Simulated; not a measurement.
# Si6, r2SCAN: a self-consistent calculation at fixed positions

Program: an electronic-structure code (development build), plane waves with its own PAW datasets. The cell is a crystal's, with a point defect. It was generated, and needn't be a real material.

## Input

Lengths are in Å, energies in eV and positions fractional. Keys for the starting density, mixing and convergence are left out.

```yaml
crystal:
  lattice:
    - [5.043787, 0.033595, -0.001237]
    - [0.033595, 5.076149, 0.056133]
    - [-0.001237, 0.056133, 4.87143]
  atoms:
    - { symbol: Si, position: [0.204367, 0.498716, 0.511205] }
    - { symbol: Si, position: [0.507783, 0.2112, 0.489878] }
    - { symbol: Si, position: [0.800074, 0.486274, 0.501778] }
    - { symbol: Si, position: [0.504898, 0.785327, 0.48819] }
    - { symbol: Si, position: [0.510324, 0.504134, 0.219712] }
    - { symbol: Si, position: [0.498817, 0.511744, 0.795937] }
kpoints:
  mp_grid: { grid: [4, 4, 4], shift: [0.0, 0.0, 0.5] }
magnetization:
  spin_polarized: false
scf:
  occupations: { method: gaussian, width: 0.0256 }
  lower_state_search: "off"
hamiltonian:
  pseudopotentials: { kind: paw }
  xc: r2scan
basis:
  ecutwfc: 500
```

## Result

- Free energy: -3818.7451 eV per cell, -636.4575 eV per atom (its zero depends on the PAW datasets)
- Energy extrapolated to zero smearing: -3818.7442 eV per cell
- Valence electrons: 24
- k-points at the start of the run: 32
- Spin: not polarised

Electrons near each atom are the smooth valence density's integral over a sphere (radii in Å: Si 1.40). The spheres may overlap, only waves up to 11 Å⁻¹ are summed, and the values aren't ionic charges.

| Atom | Electrons |
|---|---|
| Si 1 | 4.77 |
| Si 2 | 4.76 |
| Si 3 | 4.87 |
| Si 4 | 4.82 |
| Si 5 | 5.13 |
| Si 6 | 4.82 |

Long-wave Fourier components of the smooth valence density, as its integral over the cell times exp(-iG·r), in electrons:

| h k l | d, Å | Re | Im |
|---|---|---|---|
| 0 1 0 | 5.075 | -9.24 | 0.03 |
| 1 0 0 | 5.043 | -8.81 | 0.34 |
| 0 0 1 | 4.870 | -8.84 | -0.21 |
| 1 1 0 | 3.601 | 1.92 | -0.30 |
| 0 1 1 | 3.554 | 1.83 | 0.06 |
| 1 -1 0 | 3.554 | 1.59 | 0.17 |
| 1 0 -1 | 3.505 | 1.41 | -0.44 |
| 1 0 1 | 3.502 | 1.86 | 0.21 |
| 0 1 -1 | 3.475 | 1.92 | 0.32 |
| 1 1 1 | 2.917 | 1.12 | -0.05 |
| 1 -1 -1 | 2.893 | 1.59 | 0.00 |
| 1 1 -1 | 2.874 | 1.23 | 0.02 |
| 1 -1 1 | 2.849 | 1.06 | -0.06 |
| 0 2 0 | 2.537 | 1.56 | -0.04 |

This state isn't known to be the ground state.
